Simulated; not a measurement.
# F2Tm2S2, PBEsol with spin-orbit coupling: a self-consistent calculation at fixed positions

Program: an electronic-structure code (development build), plane waves with its own PAW datasets. The cell is a known structure type with other elements put in, at an estimated volume. It was generated, and needn't be a real material.

## Input

Lengths are in Å, energies in eV and positions fractional. Keys for the starting density, mixing and convergence are left out.

```yaml
crystal:
  lattice:
    - [3.885625, 0.0, 0.0]
    - [0.0, 3.885625, 0.0]
    - [0.0, 0.0, 6.703708]
  atoms:
    - { symbol: F, position: [0.75, 0.25, 0.0] }
    - { symbol: F, position: [0.25, 0.75, 0.0] }
    - { symbol: Tm, position: [0.25, 0.25, 0.2305], spin: 2, spin_axis: [0.0, 0.0, 1.0] }
    - { symbol: Tm, position: [0.75, 0.75, 0.7695], spin: -2, spin_axis: [0.0, 0.0, 1.0] }
    - { symbol: S, position: [0.25, 0.25, 0.648] }
    - { symbol: S, position: [0.75, 0.75, 0.352] }
kpoints:
  mp_grid: { grid: [5, 5, 3], shift: [0.5, 0.5, 0.5] }
magnetization:
  noncollinear: true
  spin_orbit: true
scf:
  occupations: { method: cold, width: 0.129 }
hamiltonian:
  pseudopotentials: { kind: paw_fr }
  xc: pbesol
basis:
  ecutwfc: 420
```

## Result

- Free energy: -29002.2116 eV per cell, -4833.7019 eV per atom (its zero depends on the PAW datasets)
- Energy extrapolated to zero smearing: -29002.1883 eV per cell
- Valence electrons: 72
- k-points at the start of the run: 13
- Spin: spinor wavefunctions
- Total spin moment of the cell: about (0.0, 0.0, 0.0) μB

Electrons near each atom are the smooth valence density's integral over a sphere (radii in Å: F 0.96, Tm 1.40, S 1.32). The spheres may overlap, only waves up to 11 Å⁻¹ are summed, and the values aren't ionic charges. The spin moments are the program's own, under a smooth weight round each atom that overlaps its neighbours', so an atom can show some of a neighbour's spin and they needn't add up to the total.

| Atom | Electrons | Spin moment (x, y, z), μB |
|---|---|---|
| F 1 | 6.69 | 0.00, 0.00, 0.00 |
| F 2 | 6.69 | 0.00, 0.00, 0.00 |
| Tm 3 | 20.65 | 0.00, 0.00, 1.33 |
| Tm 4 | 20.65 | 0.00, 0.00, -1.33 |
| S 5 | 5.30 | 0.00, 0.00, -0.01 |
| S 6 | 5.30 | 0.00, 0.00, 0.01 |

Long-wave Fourier components of the smooth valence density, as the integral over the cell of the density times exp(-iG·r), in electrons:

| h k l | d, Å | Re | Im |
|---|---|---|---|
| 0 0 1 | 6.704 | 12.2 | 0.00 |
| 0 1 1 | 3.362 | -27.9 | 0.00 |
| 0 1 -1 | 3.362 | 27.9 | 0.00 |
| 1 0 1 | 3.362 | -27.9 | 0.00 |
| 1 0 -1 | 3.362 | 27.9 | 0.00 |
| 0 0 2 | 3.352 | -22.5 | 0.00 |
| 1 1 0 | 2.748 | -23.7 | 0.00 |
| 1 -1 0 | 2.748 | 23.7 | 0.00 |
| 1 1 1 | 2.542 | 8.69 | 0.00 |
| 1 1 -1 | 2.542 | 8.69 | 0.00 |
| 1 -1 1 | 2.542 | -8.69 | 0.00 |
| 1 -1 -1 | 2.542 | -8.69 | 0.00 |
| 0 1 2 | 2.538 | -10.3 | 0.00 |
| 0 1 -2 | 2.538 | 10.3 | 0.00 |

This state isn't known to be the ground state. An open f shell has many self-consistent states, and a run often ends in a higher one.
